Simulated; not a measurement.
# I4Be2V, PBE: a self-consistent calculation at fixed positions

Program: an electronic-structure code (development build), plane waves with its own PAW datasets. The cell is a crystal's, with a point defect. It was generated, and needn't be a real material.

## Input

Lengths are in Å, energies in eV and positions fractional. Keys for the starting density, mixing and convergence are left out.

```yaml
crystal:
  lattice:
    - [0.00639, -0.121686, 6.008095]
    - [6.270062, -0.023395, 0.00638]
    - [3.109866, 5.914028, -3.114942]
  atoms:
    - { symbol: I, position: [0.160964, 0.062561, 0.280429] }
    - { symbol: I, position: [0.8841, 0.895347, 0.768252] }
    - { symbol: I, position: [0.411526, 0.37483, 0.736327] }
    - { symbol: I, position: [0.656182, 0.600238, 0.240819] }
    - { symbol: Be, position: [0.253203, 0.017867, 0.987317] }
    - { symbol: Be, position: [0.773599, 0.979805, 0.019994] }
    - { symbol: V, position: [0.603412, 0.189498, 0.344802] }
kpoints:
  mp_grid: { grid: [4, 3, 3], shift: [0.5, 0.0, 0.5] }
magnetization:
  spin_polarized: false
scf:
  occupations: { method: fermi_dirac }
  lower_state_search: "off"
hamiltonian:
  pseudopotentials: { kind: paw }
  xc: pbe
basis:
  ecutwfc: 420
```

## Result

- Free energy: -33146.4717 eV per cell, -4735.2102 eV per atom (its zero depends on the PAW datasets)
- Energy extrapolated to zero smearing: -33146.3112 eV per cell
- Valence electrons: 85
- k-points at the start of the run: 18
- Spin: not polarised

Electrons near each atom are the smooth valence density's integral over a sphere (radii in Å: I 1.40, Be 1.31, V 1.40). The spheres may overlap, only waves up to 11 Å⁻¹ are summed, and the values aren't ionic charges.

| Atom | Electrons |
|---|---|
| I 1 | 15.13 |
| I 2 | 15.19 |
| I 3 | 15.06 |
| I 4 | 15.19 |
| Be 5 | 1.50 |
| Be 6 | 1.62 |
| V 7 | 12.14 |

Long-wave Fourier components of the smooth valence density, as its integral over the cell times exp(-iG·r), in electrons:

| h k l | d, Å | Re | Im |
|---|---|---|---|
| 0 0 1 | 5.861 | -5.20 | -9.35 |
| 0 1 0 | 5.546 | 9.51 | -8.85 |
| 0 1 1 | 5.512 | -4.83 | 5.44 |
| 1 0 -1 | 5.432 | 1.54 | -5.35 |
| 1 0 0 | 5.260 | -10.5 | 8.35 |
| 1 1 0 | 4.341 | 9.53 | 9.55 |
| 1 -1 -1 | 4.333 | 18.3 | -5.72 |
| 1 1 -1 | 3.546 | 35.6 | -4.49 |
| 1 -1 -2 | 3.524 | -44.3 | 18.0 |
| 1 -1 0 | 3.446 | 34.2 | -16.9 |
| 1 1 1 | 3.433 | -38.3 | -1.94 |
| 1 0 -2 | 3.336 | 7.59 | -3.46 |
| 0 1 -1 | 3.327 | 1.96 | 10.4 |
| 0 1 2 | 3.305 | 5.65 | 12.7 |

This state isn't known to be the ground state.
